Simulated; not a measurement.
# Ni2O2Cl2, a composed functional: a self-consistent calculation at fixed positions

Program: an electronic-structure code (development build), plane waves with its own PAW datasets. The cell is a known structure type with other elements put in, at an estimated volume. It was generated, and needn't be a real material.

## Input

Lengths are in Å, energies in eV and positions fractional. Keys for the starting density, mixing and convergence are left out.

```yaml
crystal:
  lattice:
    - [3.537051, 0.0, 0.0]
    - [0.0, 3.52728, 0.0]
    - [0.0, 0.0, 7.494249]
  atoms:
    - { symbol: Ni, position: [0.0, 0.5, 0.07], spin: 2.0 }
    - { symbol: Ni, position: [0.5, 0.0, 0.93], spin: 2.0 }
    - { symbol: O, position: [0.0, 0.0, 0.94] }
    - { symbol: O, position: [0.5, 0.5, 0.06] }
    - { symbol: Cl, position: [0.0, 0.0, 0.3] }
    - { symbol: Cl, position: [0.5, 0.5, 0.7] }
kpoints:
  mp_grid: { grid: [5, 5, 3], shift: [0, 0, 0] }
magnetization:
  spin_polarized: true
scf:
  occupations: { method: gaussian, width: 0.0309 }
hamiltonian:
  pseudopotentials: { kind: paw }
  xc: { preset: r2scan0, exx: 0.169 }
basis:
  ecutwfc: 500
```

## Result

- Free energy: -14988.7252 eV per cell, -2498.1209 eV per atom (its zero depends on the PAW datasets)
- Energy extrapolated to zero smearing: -14988.7250 eV per cell
- Valence electrons: 62
- k-points at the start of the run: 18
- Spin: collinear
- Total spin moment of the cell: about 4.5 μB

Electrons near each atom are the smooth valence density's integral over a sphere (radii in Å: Ni 1.38, O 0.95, Cl 1.28). The spheres may overlap, only waves up to 11 Å⁻¹ are summed, and the values aren't ionic charges. The spin moments are the program's own, from other spheres that don't overlap.

| Atom | Electrons | Spin moment, μB |
|---|---|---|
| Ni 1 | 18.51 | 1.52 |
| Ni 2 | 18.51 | 1.52 |
| O 3 | 5.82 | 0.37 |
| O 4 | 5.82 | 0.37 |
| Cl 5 | 6.16 | 0.24 |
| Cl 6 | 6.16 | 0.24 |

Long-wave Fourier components of the smooth valence density, as its integral over the cell times exp(-iG·r), in electrons:

| h k l | d, Å | Re | Im |
|---|---|---|---|
| 0 0 1 | 7.494 | 37.3 | 0.00 |
| 0 0 2 | 3.747 | 18.5 | 0.00 |
| 1 0 1 | 3.199 | 0.00 | -15.5 |
| 1 0 -1 | 3.199 | 0.00 | 15.5 |
| 0 1 1 | 3.192 | 0.00 | 7.84 |
| 0 1 -1 | 3.192 | 0.00 | -7.84 |
| 1 0 2 | 2.572 | 0.00 | -10.7 |
| 1 0 -2 | 2.572 | 0.00 | 10.7 |
| 0 1 2 | 2.568 | 0.00 | 27.6 |
| 0 1 -2 | 2.568 | 0.00 | -27.6 |
| 0 0 3 | 2.498 | 13.5 | 0.00 |
| 1 1 0 | 2.498 | -11.6 | 0.00 |
| 1 -1 0 | 2.498 | -11.6 | 0.00 |
| 1 1 1 | 2.369 | -15.8 | 0.00 |

This state isn't known to be the ground state.
